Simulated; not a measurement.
# Ta, a composed functional: a self-consistent calculation at fixed positions

Program: an electronic-structure code (development build), plane waves with its own PAW datasets. The cell is a known structure type with other elements put in, at an estimated volume. It was generated, and needn't be a real material.

## Input

Lengths are in Å, energies in eV and positions fractional. Keys for the starting density, mixing and convergence are left out.

```yaml
crystal:
  lattice:
    - [-1.603759, 1.603759, 1.603759]
    - [1.603759, -1.603759, 1.603759]
    - [1.603759, 1.603759, -1.603759]
  atoms:
    - { symbol: Ta, position: [0.0, 0.0, 0.0] }
kpoints:
  mp_grid: { grid: [8, 8, 8], shift: [0.0, 0.0, 0.0] }
magnetization:
  spin_polarized: false
scf:
  occupations: { method: fermi_dirac, width: 0.1493 }
  lower_state_search: "off"
hamiltonian:
  pseudopotentials: { kind: paw }
  xc: { exchange: { rpbe: 0.88, b88: 0.12 }, correlation: pbe }
basis:
  ecutwfc: 420
```

## Result

- Free energy: -9947.5549 eV per cell, -9947.5549 eV per atom (its zero depends on the PAW datasets)
- Energy extrapolated to zero smearing: -9947.5212 eV per cell
- Valence electrons: 13
- k-points at the start of the run: 29
- Spin: not polarised

Electrons near each atom are the smooth valence density's integral over a sphere (radii in Å: Ta 1.40). The spheres may overlap, only waves up to 11 Å⁻¹ are summed, and the values aren't ionic charges.

| Atom | Electrons |
|---|---|
| Ta 1 | 11.60 |

Long-wave Fourier components of the smooth valence density, as its integral over the cell times exp(-iG·r), in electrons:

| h k l | d, Å | Re | Im |
|---|---|---|---|
| 0 0 1 | 2.268 | 4.37 | 0.00 |
| 0 1 0 | 2.268 | 4.37 | 0.00 |
| 0 1 -1 | 2.268 | 4.37 | 0.00 |
| 1 0 0 | 2.268 | 4.37 | 0.00 |
| 1 0 -1 | 2.268 | 4.37 | 0.00 |
| 1 -1 0 | 2.268 | 4.37 | 0.00 |
| 1 1 -1 | 1.604 | 1.96 | 0.00 |
| 1 -1 1 | 1.604 | 1.96 | 0.00 |
| 1 -1 -1 | 1.604 | 1.96 | 0.00 |
| 0 1 1 | 1.310 | 0.84 | 0.00 |
| 0 1 -2 | 1.310 | 0.84 | 0.00 |
| 0 2 -1 | 1.310 | 0.84 | 0.00 |
| 1 0 1 | 1.310 | 0.84 | 0.00 |
| 1 0 -2 | 1.310 | 0.84 | 0.00 |

This state isn't known to be the ground state.
